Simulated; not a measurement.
# Cl4Be2, PBE: a self-consistent calculation at fixed positions

Program: an electronic-structure code (development build), plane waves with its own PAW datasets. The cell is a known structure type with other elements put in, at an estimated volume. It was generated, and needn't be a real material.

## Input

Lengths are in Å, energies in eV and positions fractional. Keys for the starting density, mixing and convergence are left out.

```yaml
crystal:
  lattice:
    - [0.0, 0.0, 5.289526]
    - [5.314337, 0.0, 0.0]
    - [2.657169, 4.964597, -2.644763]
  atoms:
    - { symbol: Cl, position: [0.11501, 0.09919, 0.23002] }
    - { symbol: Cl, position: [0.88499, 0.90081, 0.76998] }
    - { symbol: Cl, position: [0.38499, 0.32921, 0.76998] }
    - { symbol: Cl, position: [0.61501, 0.67079, 0.23002] }
    - { symbol: Be, position: [0.25, 0.0, 0.0] }
    - { symbol: Be, position: [0.75, 0.0, 0.0] }
kpoints:
  mp_grid: { grid: [4, 4, 4], shift: [0.0, 0.0, 0.0] }
magnetization:
  spin_polarized: false
scf:
  occupations: { method: fermi_dirac }
  lower_state_search: "off"
hamiltonian:
  pseudopotentials: { kind: paw }
  xc: pbe
basis:
  ecutwfc: 420
```

## Result

- Free energy: -4511.9590 eV per cell, -751.9932 eV per atom (its zero depends on the PAW datasets)
- Energy extrapolated to zero smearing: -4511.9590 eV per cell
- Valence electrons: 32
- k-points at the start of the run: 18
- Spin: not polarised

Electrons near each atom are the smooth valence density's integral over a sphere (radii in Å: Cl 1.28, Be 1.31). The spheres may overlap, only waves up to 11 Å⁻¹ are summed, and the values aren't ionic charges.

| Atom | Electrons |
|---|---|
| Cl 1 | 6.27 |
| Cl 2 | 6.27 |
| Cl 3 | 6.27 |
| Cl 4 | 6.27 |
| Be 5 | 2.30 |
| Be 6 | 2.30 |

Long-wave Fourier components of the smooth valence density, as its integral over the cell times exp(-iG·r), in electrons:

| h k l | d, Å | Re | Im |
|---|---|---|---|
| 0 0 1 | 4.965 | 5.05 | 0.00 |
| 0 1 0 | 4.685 | 5.65 | 0.00 |
| 0 1 1 | 4.685 | 5.65 | 0.00 |
| 1 1 1 | 2.992 | -13.5 | 0.00 |
| 1 -1 -2 | 2.992 | -13.5 | 0.00 |
| 1 1 -1 | 2.992 | 13.5 | 0.00 |
| 1 -1 0 | 2.992 | 13.5 | 0.00 |
| 0 1 2 | 2.809 | -0.93 | 0.00 |
| 0 1 -1 | 2.809 | -0.93 | 0.00 |
| 0 2 1 | 2.657 | -9.47 | 0.00 |
| 2 0 -1 | 2.645 | 10.9 | 0.00 |
| 0 0 2 | 2.482 | -9.08 | 0.00 |
| 0 2 0 | 2.343 | -0.74 | 0.00 |
| 0 2 2 | 2.343 | -0.74 | 0.00 |

This state isn't known to be the ground state.
